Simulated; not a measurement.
# Ce2HN3, PBE +U: a self-consistent calculation at fixed positions

Program: an electronic-structure code (development build), plane waves with its own PAW datasets. The cell is a known structure type with other elements put in, at an estimated volume. It was generated, and needn't be a real material.

## Input

Lengths are in Å, energies in eV and positions fractional. Keys for the starting density, mixing and convergence are left out.

```yaml
crystal:
  lattice:
    - [0.0, 3.34361274, 0.0]
    - [3.64010686, 0.0, 0.0]
    - [1.82005393, 1.67180637, -6.04757697]
  atoms:
    - { symbol: Ce, position: [0.35332, 0.35332, 0.29336], spin: 0.7 }
    - { symbol: Ce, position: [0.64668, 0.64668, 0.70664], spin: 0.7 }
    - { symbol: H, position: [0.0, 0.0, 0.0] }
    - { symbol: "N", position: [0.0, 0.5, 0.0] }
    - { symbol: "N", position: [0.1638, 0.1638, 0.6724] }
    - { symbol: "N", position: [0.8362, 0.8362, 0.3276] }
  symmetry: { detect: false, time_reversal: true }
kpoints:
  mp_grid: { grid: [6, 5, 3], shift: [0.0, 0.5, 0.0] }
magnetization:
  spin_polarized: true
scf:
  occupations: { method: fermi_dirac }
hamiltonian:
  pseudopotentials: { kind: paw }
  xc: pbe
  hubbard:
    projectors: all-electron-ortho-atomic
    sites: [{ species: Ce, l: f, u_eff: 7.35 }]
basis:
  ecutwfc: 420
```

## Result

- Free energy: -14317.1519 eV per cell, -2386.1920 eV per atom (its zero depends on the PAW datasets)
- Energy extrapolated to zero smearing: -14317.1088 eV per cell
- Valence electrons: 40
- k-points at the start of the run: 46
- Spin: collinear
- Total spin moment of the cell: about 0.6 μB

Electrons near each atom are the smooth valence density's integral over a sphere (radii in Å: Ce 1.40, H 0.66, N 1.02). The spheres may overlap, only waves up to 11 Å⁻¹ are summed, and the values aren't ionic charges. The spin moments are the program's own, from other spheres that don't overlap.

| Atom | Electrons | Spin moment, μB |
|---|---|---|
| Ce 1 | 9.60 | 0.77 |
| Ce 2 | 9.56 | 0.67 |
| H 3 | 0.44 | 0.01 |
| N 4 | 4.73 | -0.23 |
| N 5 | 4.82 | -0.26 |
| N 6 | 4.82 | -0.28 |

Long-wave Fourier components of the smooth valence density, as its integral over the cell times exp(-iG·r), in electrons:

| h k l | d, Å | Re | Im |
|---|---|---|---|
| 0 0 1 | 6.048 | -3.87 | -0.02 |
| 0 1 1 | 3.486 | -6.29 | 0.02 |
| 0 1 0 | 3.486 | -6.29 | -0.02 |
| 1 0 0 | 3.223 | 1.80 | -0.04 |
| 1 0 1 | 3.223 | 1.80 | 0.04 |
| 0 0 2 | 3.024 | -7.92 | 0.01 |
| 0 1 2 | 2.702 | -2.00 | 0.03 |
| 0 1 -1 | 2.702 | -2.00 | -0.03 |
| 1 0 2 | 2.574 | 3.76 | 0.00 |
| 1 0 -1 | 2.574 | 3.76 | 0.00 |
| 1 1 1 | 2.462 | 9.48 | 0.00 |
| 1 -1 0 | 2.462 | 9.47 | 0.00 |
| 1 1 2 | 2.281 | -5.87 | -0.05 |
| 1 -1 -1 | 2.281 | -5.87 | 0.04 |

This state isn't known to be the ground state. An open f shell has many self-consistent states, and a run often ends in a higher one.
